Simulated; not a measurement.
# Lu6Sb2Co, PBE: a self-consistent calculation at fixed positions

Program: an electronic-structure code (development build), plane waves with its own PAW datasets. The cell is a known structure type with other elements put in, then strained and with its atoms displaced. It was generated, and needn't be a real material.

## Input

Lengths are in Å, energies in eV and positions fractional. Keys for the starting density, mixing and convergence are left out.

```yaml
crystal:
  lattice:
    - [8.011363, 0.139945, -0.002089]
    - [-3.884486, 6.798221, -0.054886]
    - [-0.001076, -0.033267, 4.101625]
  atoms:
    - { symbol: Lu, position: [0.579244, 0.957767, 0.594712] }
    - { symbol: Lu, position: [0.396939, 0.388078, 0.486198] }
    - { symbol: Lu, position: [0.024998, 0.637655, 0.493241] }
    - { symbol: Sb, position: [0.315572, 0.688038, 0.014615] }
    - { symbol: Sb, position: [0.682669, 0.347737, 0.050156] }
    - { symbol: Lu, position: [0.2356, 0.020117, 0.992427] }
    - { symbol: Lu, position: [0.755596, 0.720992, 0.96755] }
    - { symbol: Lu, position: [0.015416, 0.260739, 0.97817] }
    - { symbol: Co, position: [0.987602, 0.010903, 0.486978] }
kpoints:
  mp_grid: { grid: [3, 3, 5], shift: [0.0, 0.0, 0.0] }
magnetization:
  spin_polarized: false
scf:
  occupations: { method: fermi_dirac }
  lower_state_search: "off"
hamiltonian:
  pseudopotentials: { kind: paw }
  xc: pbe
basis:
  ecutwfc: 420
```

## Result

- Free energy: -106493.1795 eV per cell, -11832.5755 eV per atom (its zero depends on the PAW datasets)
- Energy extrapolated to zero smearing: -106493.0276 eV per cell
- Valence electrons: 197
- k-points at the start of the run: 23
- Spin: not polarised

Electrons near each atom are the smooth valence density's integral over a sphere (radii in Å: Lu 1.40, Sb 1.40, Co 1.39). The spheres may overlap, only waves up to 11 Å⁻¹ are summed, and the values aren't ionic charges.

| Atom | Electrons |
|---|---|
| Lu 1 | 22.84 |
| Lu 2 | 22.83 |
| Lu 3 | 22.91 |
| Sb 4 | 13.38 |
| Sb 5 | 13.31 |
| Lu 6 | 22.96 |
| Lu 7 | 22.95 |
| Lu 8 | 22.92 |
| Co 9 | 16.54 |

Long-wave Fourier components of the smooth valence density, as its integral over the cell times exp(-iG·r), in electrons:

| h k l | d, Å | Re | Im |
|---|---|---|---|
| 1 0 0 | 7.025 | 15.1 | -7.46 |
| 0 1 0 | 6.864 | 10.1 | 5.75 |
| 1 -1 0 | 6.814 | 16.7 | -4.35 |
| 0 0 1 | 4.101 | 10.1 | 10.7 |
| 1 1 0 | 4.035 | -12.8 | -3.76 |
| 2 -1 0 | 4.004 | -3.58 | -1.57 |
| 1 -2 0 | 3.914 | -10.4 | 20.5 |
| 1 0 -1 | 3.555 | 16.0 | 8.58 |
| 0 1 -1 | 3.546 | 8.48 | -19.7 |
| 1 0 1 | 3.529 | 2.62 | -2.28 |
| 1 -1 1 | 3.526 | -6.67 | -7.72 |
| 2 0 0 | 3.513 | 14.1 | -7.19 |
| 1 -1 -1 | 3.502 | 14.5 | -0.77 |
| 0 1 1 | 3.496 | -3.65 | 6.24 |

This state isn't known to be the ground state.
